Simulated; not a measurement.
# Te8CuFeCr4, BLYP: a self-consistent calculation at fixed positions

Program: an electronic-structure code (development build), plane waves with its own PAW datasets. The cell is a known structure type with other elements put in, at an estimated volume. It was generated, and needn't be a real material.

## Input

Lengths are in Å, energies in eV and positions fractional. Keys for the starting density, mixing and convergence are left out.

```yaml
crystal:
  lattice:
    - [0.0, 5.63899, 5.63899]
    - [5.63899, 0.0, 5.63899]
    - [5.63899, 5.63899, 0.0]
  atoms:
    - { symbol: Te, position: [0.6148, 0.6148, 0.6148] }
    - { symbol: Te, position: [0.1556, 0.6148, 0.6148] }
    - { symbol: Te, position: [0.6148, 0.6148, 0.1556] }
    - { symbol: Te, position: [0.6148, 0.1556, 0.6148] }
    - { symbol: Te, position: [0.1317, 0.1317, 0.1317] }
    - { symbol: Te, position: [0.6049, 0.1317, 0.1317] }
    - { symbol: Te, position: [0.1317, 0.1317, 0.6049] }
    - { symbol: Te, position: [0.1317, 0.6049, 0.1317] }
    - { symbol: Cu, position: [0.75, 0.75, 0.75] }
    - { symbol: Fe, position: [0.0, 0.0, 0.0] }
    - { symbol: Cr, position: [0.3749, 0.3749, 0.3749] }
    - { symbol: Cr, position: [0.8753, 0.3749, 0.3749] }
    - { symbol: Cr, position: [0.3749, 0.3749, 0.8753] }
    - { symbol: Cr, position: [0.3749, 0.8753, 0.3749] }
kpoints:
  mp_grid: { grid: [3, 3, 3], shift: [0.0, 0.0, 0.0] }
magnetization:
  spin_polarized: false
scf:
  occupations: { method: fermi_dirac }
  lower_state_search: "off"
hamiltonian:
  pseudopotentials: { kind: paw }
  xc: blyp
basis:
  ecutwfc: 420
```

## Result

- Free energy: -80636.0086 eV per cell, -5759.7149 eV per atom (its zero depends on the PAW datasets)
- Energy extrapolated to zero smearing: -80635.5053 eV per cell
- Valence electrons: 219
- k-points at the start of the run: 4
- Spin: not polarised

Electrons near each atom are the smooth valence density's integral over a sphere (radii in Å: Te 1.40, Cu 1.40, Fe 1.40, Cr 1.40). The spheres may overlap, only waves up to 11 Å⁻¹ are summed, and the values aren't ionic charges.

| Atom | Electrons |
|---|---|
| Te 1 | 14.20 |
| Te 2 | 14.20 |
| Te 3 | 14.20 |
| Te 4 | 14.20 |
| Te 5 | 14.19 |
| Te 6 | 14.19 |
| Te 7 | 14.19 |
| Te 8 | 14.19 |
| Cu 9 | 18.42 |
| Fe 10 | 15.55 |
| Cr 11 | 13.23 |
| Cr 12 | 13.23 |
| Cr 13 | 13.23 |
| Cr 14 | 13.23 |

Long-wave Fourier components of the smooth valence density, as its integral over the cell times exp(-iG·r), in electrons:

| h k l | d, Å | Re | Im |
|---|---|---|---|
| 0 1 0 | 6.511 | -9.50 | -6.34 |
| 1 0 0 | 6.511 | -9.50 | -6.34 |
| 1 1 1 | 6.511 | -9.50 | 6.34 |
| 0 0 1 | 6.511 | -9.50 | -6.34 |
| 0 1 1 | 5.639 | -0.75 | 0.00 |
| 1 0 1 | 5.639 | -0.75 | 0.00 |
| 1 1 0 | 5.639 | -0.75 | 0.00 |
| 1 -1 0 | 3.987 | 30.2 | 0.00 |
| 0 1 -1 | 3.987 | 30.2 | 0.00 |
| 1 0 -1 | 3.987 | 30.2 | 0.00 |
| 1 2 1 | 3.987 | 30.2 | 0.00 |
| 2 1 1 | 3.987 | 30.2 | 0.00 |
| 1 1 2 | 3.987 | 30.2 | 0.00 |
| 0 2 1 | 3.400 | 24.6 | -28.4 |

This state isn't known to be the ground state.
